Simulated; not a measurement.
# LaCuGa3, PBE: a self-consistent calculation at fixed positions

Program: an electronic-structure code (development build), plane waves with its own PAW datasets. The cell is a known structure type with other elements put in, then strained and with its atoms displaced. It was generated, and needn't be a real material.

## Input

Lengths are in Å, energies in eV and positions fractional. Keys for the starting density, mixing and convergence are left out.

```yaml
crystal:
  lattice:
    - [-0.014055, 4.212973, -0.007334]
    - [4.189237, -0.014055, 0.027455]
    - [2.053499, 2.108566, -5.205305]
  atoms:
    - { symbol: La, position: [0.571794, 0.574072, 0.86793] }
    - { symbol: Cu, position: [0.190694, 0.184149, 0.627753] }
    - { symbol: Ga, position: [0.944603, 0.968592, 0.093848] }
    - { symbol: Ga, position: [0.801731, 0.304793, 0.379819] }
    - { symbol: Ga, position: [0.321576, 0.792304, 0.367876] }
kpoints:
  mp_grid: { grid: [5, 5, 4], shift: [0.0, 0.5, 0.0] }
magnetization:
  spin_polarized: false
scf:
  occupations: { method: fermi_dirac, width: 0.0452 }
  lower_state_search: "off"
hamiltonian:
  pseudopotentials: { kind: paw }
  xc: pbe
basis:
  ecutwfc: 420
```

## Result

- Free energy: -24226.8884 eV per cell, -4845.3777 eV per atom (its zero depends on the PAW datasets)
- Energy extrapolated to zero smearing: -24226.8838 eV per cell
- Valence electrons: 69
- k-points at the start of the run: 51
- Spin: not polarised

Electrons near each atom are the smooth valence density's integral over a sphere (radii in Å: La 1.40, Cu 1.40, Ga 1.40). The spheres may overlap, only waves up to 11 Å⁻¹ are summed, and the values aren't ionic charges.

| Atom | Electrons |
|---|---|
| La 1 | 8.22 |
| Cu 2 | 18.82 |
| Ga 3 | 12.38 |
| Ga 4 | 12.25 |
| Ga 5 | 12.23 |

Long-wave Fourier components of the smooth valence density, as its integral over the cell times exp(-iG·r), in electrons:

| h k l | d, Å | Re | Im |
|---|---|---|---|
| 0 0 1 | 5.215 | -13.3 | -4.35 |
| 1 0 1 | 3.911 | 11.8 | 10.2 |
| 0 1 0 | 3.905 | 10.7 | -9.89 |
| 1 0 0 | 3.902 | 9.15 | -8.48 |
| 0 1 1 | 3.870 | 11.6 | 9.65 |
| 1 -1 0 | 2.980 | 9.34 | 2.32 |
| 1 1 1 | 2.961 | 9.30 | -2.79 |
| 0 1 -1 | 2.693 | -7.77 | 13.9 |
| 1 0 2 | 2.686 | -8.30 | -13.7 |
| 1 0 -1 | 2.677 | -7.92 | 13.6 |
| 0 1 2 | 2.658 | -9.73 | -16.9 |
| 0 0 2 | 2.607 | 2.22 | -1.68 |
| 1 -1 1 | 2.601 | 13.2 | 19.7 |
| 1 1 0 | 2.582 | 12.2 | -18.1 |

This state isn't known to be the ground state.
